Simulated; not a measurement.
# K3Au3Sb2, r2SCAN: a self-consistent calculation at fixed positions

Program: an electronic-structure code (development build), plane waves with its own PAW datasets. The cell is strained, with displaced atoms. It was generated, and needn't be a real material.

## Input

Lengths are in Å, energies in eV and positions fractional. Keys for the starting density, mixing and convergence are left out.

```yaml
crystal:
  lattice:
    - [6.012236, -0.181723, 0.150639]
    - [-3.163495, 5.584174, -0.152284]
    - [-2.884233, 1.81911, 7.163378]
  atoms:
    - { symbol: K, position: [0.495895, 0.511197, 0.490128] }
    - { symbol: Au, position: [0.495318, 0.995508, 0.985603] }
    - { symbol: Au, position: [0.010159, 0.50725, 0.00963] }
    - { symbol: Au, position: [0.487898, 0.499587, 0.000225] }
    - { symbol: Sb, position: [0.225472, 0.749008, 0.731046] }
    - { symbol: Sb, position: [0.7507, 0.253418, 0.272955] }
    - { symbol: K, position: [0.094601, 0.922503, 0.236557] }
    - { symbol: K, position: [0.93642, 0.09809, 0.746175] }
kpoints:
  mp_grid: { grid: [4, 4, 3], shift: [0.0, 0.5, 0.0] }
magnetization:
  spin_polarized: false
scf:
  occupations: { method: gaussian, width: 0.0159 }
  lower_state_search: "off"
hamiltonian:
  pseudopotentials: { kind: paw }
  xc: r2scan
basis:
  ecutwfc: 500
```

## Result

- Free energy: -57120.2157 eV per cell, -7140.0270 eV per atom (its zero depends on the PAW datasets)
- Energy extrapolated to zero smearing: -57120.2157 eV per cell
- Valence electrons: 114
- k-points at the start of the run: 24
- Spin: not polarised

Electrons near each atom are the smooth valence density's integral over a sphere (radii in Å: K 1.40, Au 1.40, Sb 1.40). The spheres may overlap, only waves up to 11 Å⁻¹ are summed, and the values aren't ionic charges.

| Atom | Electrons |
|---|---|
| K 1 | 7.80 |
| Au 2 | 17.88 |
| Au 3 | 17.98 |
| Au 4 | 17.85 |
| Sb 5 | 13.32 |
| Sb 6 | 13.24 |
| K 7 | 7.85 |
| K 8 | 7.85 |

Long-wave Fourier components of the smooth valence density, as its integral over the cell times exp(-iG·r), in electrons:

| h k l | d, Å | Re | Im |
|---|---|---|---|
| 0 0 1 | 7.256 | 41.2 | 0.06 |
| 0 1 0 | 5.351 | -11.5 | 0.85 |
| 1 -1 -1 | 5.171 | -8.97 | 0.77 |
| 1 0 0 | 5.035 | -8.72 | -3.90 |
| 1 -1 0 | 4.946 | -26.2 | -0.14 |
| 0 1 1 | 4.848 | -25.1 | 3.84 |
| 1 0 -1 | 4.597 | -25.3 | -3.61 |
| 0 1 -1 | 3.914 | 7.17 | -1.15 |
| 1 0 1 | 3.792 | 7.21 | -2.41 |
| 1 -1 -2 | 3.729 | 7.47 | 4.88 |
| 0 0 2 | 3.628 | 14.6 | 0.73 |
| 1 -1 1 | 3.485 | -24.3 | -0.05 |
| 0 1 2 | 3.368 | -22.0 | 3.95 |
| 1 0 -2 | 3.276 | -23.2 | 4.41 |

This state isn't known to be the ground state.
